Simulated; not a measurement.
# Ta2Al6, r2SCAN: a self-consistent calculation at fixed positions

Program: an electronic-structure code (development build), plane waves with its own PAW datasets. The cell is a slab in vacuum. It was generated, and needn't be a real material.

## Input

Lengths are in Å, energies in eV and positions fractional. Keys for the starting density, mixing and convergence are left out.

```yaml
crystal:
  lattice:
    - [3.861208, 0.0, 0.0]
    - [2.00388, 4.733916, 0.0]
    - [0.0, 0.0, 17.281723]
  atoms:
    - { symbol: Ta, position: [0.422705, 0.128205, 0.07679] }
    - { symbol: Ta, position: [0.298214, 0.439712, 0.280454] }
    - { symbol: Al, position: [0.850955, 0.310565, 0.172462] }
    - { symbol: Al, position: [0.744721, 0.610211, 0.382892] }
    - { symbol: Al, position: [0.137575, 0.691943, 0.122354] }
    - { symbol: Al, position: [0.001134, 0.028237, 0.327477] }
    - { symbol: Al, position: [0.778949, 0.526575, 0.023395] }
    - { symbol: Al, position: [0.520375, 0.877643, 0.228441] }
kpoints:
  mp_grid: { grid: [5, 4, 1], shift: [0.0, 0.5, 0.0] }
magnetization:
  spin_polarized: false
scf:
  occupations: { method: fermi_dirac, width: 0.0235 }
  lower_state_search: "off"
hamiltonian:
  pseudopotentials: { kind: paw }
  xc: r2scan
basis:
  ecutwfc: 500
```

## Result

- Free energy: -23128.2767 eV per cell, -2891.0346 eV per atom (its zero depends on the PAW datasets)
- Energy extrapolated to zero smearing: -23128.2690 eV per cell
- Valence electrons: 44
- k-points at the start of the run: 10
- Spin: not polarised

Electrons near each atom are the smooth valence density's integral over a sphere (radii in Å: Ta 1.40, Al 1.40). The spheres may overlap, only waves up to 11 Å⁻¹ are summed, and the values aren't ionic charges.

| Atom | Electrons |
|---|---|
| Ta 1 | 11.08 |
| Ta 2 | 11.20 |
| Al 3 | 2.40 |
| Al 4 | 1.90 |
| Al 5 | 2.25 |
| Al 6 | 2.10 |
| Al 7 | 2.03 |
| Al 8 | 2.28 |

Long-wave Fourier components of the smooth valence density, as its integral over the cell times exp(-iG·r), in electrons:

| h k l | d, Å | Re | Im |
|---|---|---|---|
| 0 0 1 | 17.282 | 12.0 | -30.6 |
| 0 0 2 | 8.641 | -6.81 | -6.75 |
| 0 0 3 | 5.761 | 7.86 | -3.18 |
| 0 1 0 | 4.734 | -3.48 | -8.52 |
| 0 1 1 | 4.566 | 0.23 | -0.01 |
| 0 1 -1 | 4.566 | 11.0 | -10.2 |
| 0 0 4 | 4.320 | 1.88 | -15.0 |
| 0 1 2 | 4.152 | 4.47 | -7.41 |
| 0 1 -2 | 4.152 | 12.6 | 6.65 |
| 0 1 3 | 3.657 | -6.10 | -11.6 |
| 0 1 -3 | 3.657 | -0.90 | 7.85 |
| 1 1 0 | 3.595 | -7.79 | 8.24 |
| 1 0 0 | 3.556 | -7.93 | -9.45 |
| 1 1 1 | 3.519 | 1.22 | 4.13 |

This state isn't known to be the ground state.
